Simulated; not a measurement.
# CdCl2, r2SCAN: a self-consistent calculation at fixed positions

Program: an electronic-structure code (development build), plane waves with its own PAW datasets. The cell is a known structure type with other elements put in, at an estimated volume. It was generated, and needn't be a real material.

## Input

Lengths are in Å, energies in eV and positions fractional. Keys for the starting density, mixing and convergence are left out.

```yaml
crystal:
  lattice:
    - [0.0, 3.260647, 3.260647]
    - [3.260647, 0.0, 3.260647]
    - [3.260647, 3.260647, 0.0]
  atoms:
    - { symbol: Cd, position: [0.0, 0.0, 0.0] }
    - { symbol: Cl, position: [0.25, 0.25, 0.25] }
    - { symbol: Cl, position: [0.75, 0.75, 0.75] }
kpoints:
  mp_grid: { grid: [5, 5, 5], shift: [0.0, 0.0, 0.0] }
magnetization:
  spin_polarized: false
scf:
  occupations: { method: fermi_dirac }
  lower_state_search: "off"
hamiltonian:
  pseudopotentials: { kind: paw }
  xc: r2scan
basis:
  ecutwfc: 500
```

## Result

- Free energy: -10438.6871 eV per cell, -3479.5624 eV per atom (its zero depends on the PAW datasets)
- Energy extrapolated to zero smearing: -10438.6871 eV per cell
- Valence electrons: 34
- k-points at the start of the run: 10
- Spin: not polarised

Electrons near each atom are the smooth valence density's integral over a sphere (radii in Å: Cd 1.40, Cl 1.28). The spheres may overlap, only waves up to 11 Å⁻¹ are summed, and the values aren't ionic charges.

| Atom | Electrons |
|---|---|
| Cd 1 | 18.38 |
| Cl 2 | 6.23 |
| Cl 3 | 6.23 |

Long-wave Fourier components of the smooth valence density, as the integral over the cell of the density times exp(-iG·r), in electrons:

| h k l | d, Å | Re | Im |
|---|---|---|---|
| 0 1 0 | 3.765 | 15.2 | 0.00 |
| 1 0 0 | 3.765 | 15.2 | 0.00 |
| 0 0 1 | 3.765 | 15.2 | 0.00 |
| 1 1 1 | 3.765 | 15.2 | 0.00 |
| 0 1 1 | 3.261 | 6.22 | 0.00 |
| 1 0 1 | 3.261 | 6.22 | 0.00 |
| 1 1 0 | 3.261 | 6.22 | 0.00 |
| 0 1 -1 | 2.306 | 15.2 | 0.00 |
| 1 0 -1 | 2.306 | 15.2 | 0.00 |
| 1 2 1 | 2.306 | 15.2 | 0.00 |
| 1 -1 0 | 2.306 | 15.2 | 0.00 |
| 2 1 1 | 2.306 | 15.2 | 0.00 |
| 1 1 2 | 2.306 | 15.2 | 0.00 |
| 0 1 2 | 1.966 | 9.14 | 0.00 |

This state isn't known to be the ground state.
